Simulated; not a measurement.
# Te2Ni6O12, PBE +U: a self-consistent calculation at fixed positions

Program: an electronic-structure code (development build), plane waves with its own PAW datasets. The cell matches entry 1538359 of the Crystallography Open Database, at 1.027 times its volume per atom.

## Input

Lengths are in Å, energies in eV and positions fractional. Keys for the starting density, mixing and convergence are left out.

```yaml
crystal:
  lattice:
    - [0.0, 2.97285924, 9.25291363]
    - [-2.57457024, -1.48642962, 9.25291363]
    - [2.57457024, -1.48642962, 9.25291363]
  atoms:
    - { symbol: Te, position: [0.074, 0.074, 0.074] }
    - { symbol: Te, position: [0.574, 0.574, 0.574] }
    - { symbol: Ni, position: [0.324, 0.324, 0.324] }
    - { symbol: Ni, position: [0.824, 0.824, 0.824] }
    - { symbol: Ni, position: [0.176, 0.176, 0.176] }
    - { symbol: Ni, position: [0.676, 0.676, 0.676] }
    - { symbol: O, position: [0.375, 0.681, 0.069] }
    - { symbol: O, position: [0.875, 0.181, 0.569] }
    - { symbol: O, position: [0.069, 0.375, 0.681] }
    - { symbol: O, position: [0.569, 0.875, 0.181] }
    - { symbol: O, position: [0.181, 0.569, 0.875] }
    - { symbol: O, position: [0.681, 0.069, 0.375] }
    - { symbol: Ni, position: [0.426, 0.426, 0.426] }
    - { symbol: Ni, position: [0.926, 0.926, 0.926] }
    - { symbol: O, position: [0.125, 0.819, 0.431] }
    - { symbol: O, position: [0.625, 0.319, 0.931] }
    - { symbol: O, position: [0.431, 0.125, 0.819] }
    - { symbol: O, position: [0.931, 0.625, 0.319] }
    - { symbol: O, position: [0.319, 0.931, 0.625] }
    - { symbol: O, position: [0.819, 0.431, 0.125] }
kpoints:
  mp_grid: { grid: [4, 4, 4], shift: [0.0, 0.0, 0.0] }
magnetization:
  spin_polarized: true
scf:
  occupations: { method: fermi_dirac }
hamiltonian:
  pseudopotentials: { kind: paw }
  xc: pbe
  hubbard:
    projectors: all-electron-ortho-atomic
    sites: [{ species: Ni, l: d, u_eff: 3.87 }]
basis:
  ecutwfc: 420
```

## Result

- Free energy: -55787.9356 eV per cell, -2789.3968 eV per atom (its zero depends on the PAW datasets)
- Energy extrapolated to zero smearing: -55787.9314 eV per cell
- Valence electrons: 212
- k-points at the start of the run: 14
- Spin: collinear

Electrons near each atom are the smooth valence density's integral over a sphere (radii in Å: Te 1.40, Ni 1.38, O 0.95). The spheres may overlap, only waves up to 11 Å⁻¹ are summed, and the values aren't ionic charges. The spin moments are the program's own, from other spheres that don't overlap.

| Atom | Electrons | Spin moment, μB |
|---|---|---|
| Te 1 | 14.51 | 0.01 |
| Te 2 | 14.51 | 0.01 |
| Ni 3 | 17.65 | 1.62 |
| Ni 4 | 17.65 | 1.62 |
| Ni 5 | 17.78 | 1.60 |
| Ni 6 | 17.78 | 1.60 |
| O 7 | 5.70 | 0.03 |
| O 8 | 5.70 | 0.03 |
| O 9 | 5.70 | 0.03 |
| O 10 | 5.70 | 0.03 |
| O 11 | 5.70 | 0.03 |
| O 12 | 5.70 | 0.03 |
| Ni 13 | 17.77 | -1.59 |
| Ni 14 | 17.77 | -1.59 |
| O 15 | 5.68 | 0.06 |
| O 16 | 5.68 | 0.06 |
| O 17 | 5.68 | 0.06 |
| O 18 | 5.68 | 0.06 |
| O 19 | 5.68 | 0.06 |
| O 20 | 5.68 | 0.06 |

Long-wave Fourier components of the smooth valence density, as its integral over the cell times exp(-iG·r), in electrons:

| h k l | d, Å | Re | Im |
|---|---|---|---|
| 2 2 2 | 4.627 | 6.59 | 2.72 |
| 1 0 1 | 4.245 | -4.49 | 5.94 |
| 0 1 1 | 4.245 | -4.49 | 5.94 |
| 1 1 0 | 4.245 | -4.49 | 5.94 |
| 1 1 2 | 3.752 | -37.4 | 7.69 |
| 2 1 1 | 3.752 | -37.4 | 7.69 |
| 1 2 1 | 3.752 | -37.4 | 7.69 |
| 3 2 3 | 2.739 | -73.5 | -4.89 |
| 2 3 3 | 2.739 | -73.5 | -4.89 |
| 3 3 2 | 2.739 | -73.5 | -4.89 |
| 0 1 -1 | 2.575 | 67.5 | 0.13 |
| 1 0 -1 | 2.575 | 67.5 | -0.13 |
| 1 -1 0 | 2.575 | 67.5 | 0.13 |
| 3 3 4 | 2.357 | 0.51 | -8.94 |

This state isn't known to be the ground state.
